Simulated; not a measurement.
# Cl6Sc2Cs2, a composed functional: a self-consistent calculation at fixed positions

Program: an electronic-structure code (development build), plane waves with its own PAW datasets. The cell matches entry 4343633 of the Crystallography Open Database, at 1.011 times its volume per atom.

## Input

Lengths are in Å, energies in eV and positions fractional. Keys for the starting density, mixing and convergence are left out.

```yaml
crystal:
  lattice:
    - [7.37662442, 0.0, 0.0]
    - [-3.68831221, 6.38834744, 0.0]
    - [0.0, 0.0, 6.06689723]
  atoms:
    - { symbol: Cl, position: [0.1611, 0.8389, 0.25] }
    - { symbol: Cl, position: [0.3222, 0.1611, 0.75] }
    - { symbol: Cl, position: [0.1611, 0.3222, 0.25] }
    - { symbol: Cl, position: [0.8389, 0.1611, 0.75] }
    - { symbol: Cl, position: [0.6778, 0.8389, 0.25] }
    - { symbol: Cl, position: [0.8389, 0.6778, 0.75] }
    - { symbol: Sc, position: [0.0, 0.0, 0.0] }
    - { symbol: Sc, position: [0.0, 0.0, 0.5] }
    - { symbol: Cs, position: [0.3333, 0.6667, 0.75] }
    - { symbol: Cs, position: [0.6666, 0.3333, 0.25] }
kpoints:
  mp_grid: { grid: [3, 3, 3], shift: [0.0, 0.0, 0.0] }
magnetization:
  spin_polarized: false
scf:
  occupations: { method: fermi_dirac }
  lower_state_search: "off"
hamiltonian:
  pseudopotentials: { kind: paw }
  xc: { exchange: b88, correlation: pbe }
basis:
  ecutwfc: 420
```

## Result

- Free energy: -22189.2750 eV per cell, -2218.9275 eV per atom (its zero depends on the PAW datasets)
- Energy extrapolated to zero smearing: -22189.2203 eV per cell
- Valence electrons: 82
- k-points at the start of the run: 8
- Spin: not polarised

Electrons near each atom are the smooth valence density's integral over a sphere (radii in Å: Cl 1.28, Sc 1.40, Cs 1.40). The spheres may overlap, only waves up to 11 Å⁻¹ are summed, and the values aren't ionic charges.

| Atom | Electrons |
|---|---|
| Cl 1 | 6.28 |
| Cl 2 | 6.28 |
| Cl 3 | 6.28 |
| Cl 4 | 6.28 |
| Cl 5 | 6.28 |
| Cl 6 | 6.28 |
| Sc 7 | 9.74 |
| Sc 8 | 9.74 |
| Cs 9 | 6.69 |
| Cs 10 | 6.69 |

Long-wave Fourier components of the smooth valence density, as its integral over the cell times exp(-iG·r), in electrons:

| h k l | d, Å | Re | Im |
|---|---|---|---|
| 0 1 0 | 6.388 | 19.7 | 0.00 |
| 1 0 0 | 6.388 | 19.7 | 0.00 |
| 1 -1 0 | 6.388 | 19.7 | 0.00 |
| 0 1 1 | 4.399 | -0.71 | 0.00 |
| 0 1 -1 | 4.399 | 0.71 | 0.00 |
| 1 0 1 | 4.399 | 0.71 | 0.00 |
| 1 0 -1 | 4.399 | -0.71 | 0.00 |
| 1 -1 1 | 4.399 | -0.71 | 0.00 |
| 1 -1 -1 | 4.399 | 0.71 | 0.00 |
| 1 1 0 | 3.688 | 14.4 | 0.00 |
| 1 -2 0 | 3.688 | 14.4 | 0.00 |
| 2 -1 0 | 3.688 | 14.4 | 0.01 |
| 0 2 0 | 3.194 | -1.31 | 0.00 |
| 2 0 0 | 3.194 | -1.31 | 0.00 |

This state isn't known to be the ground state.
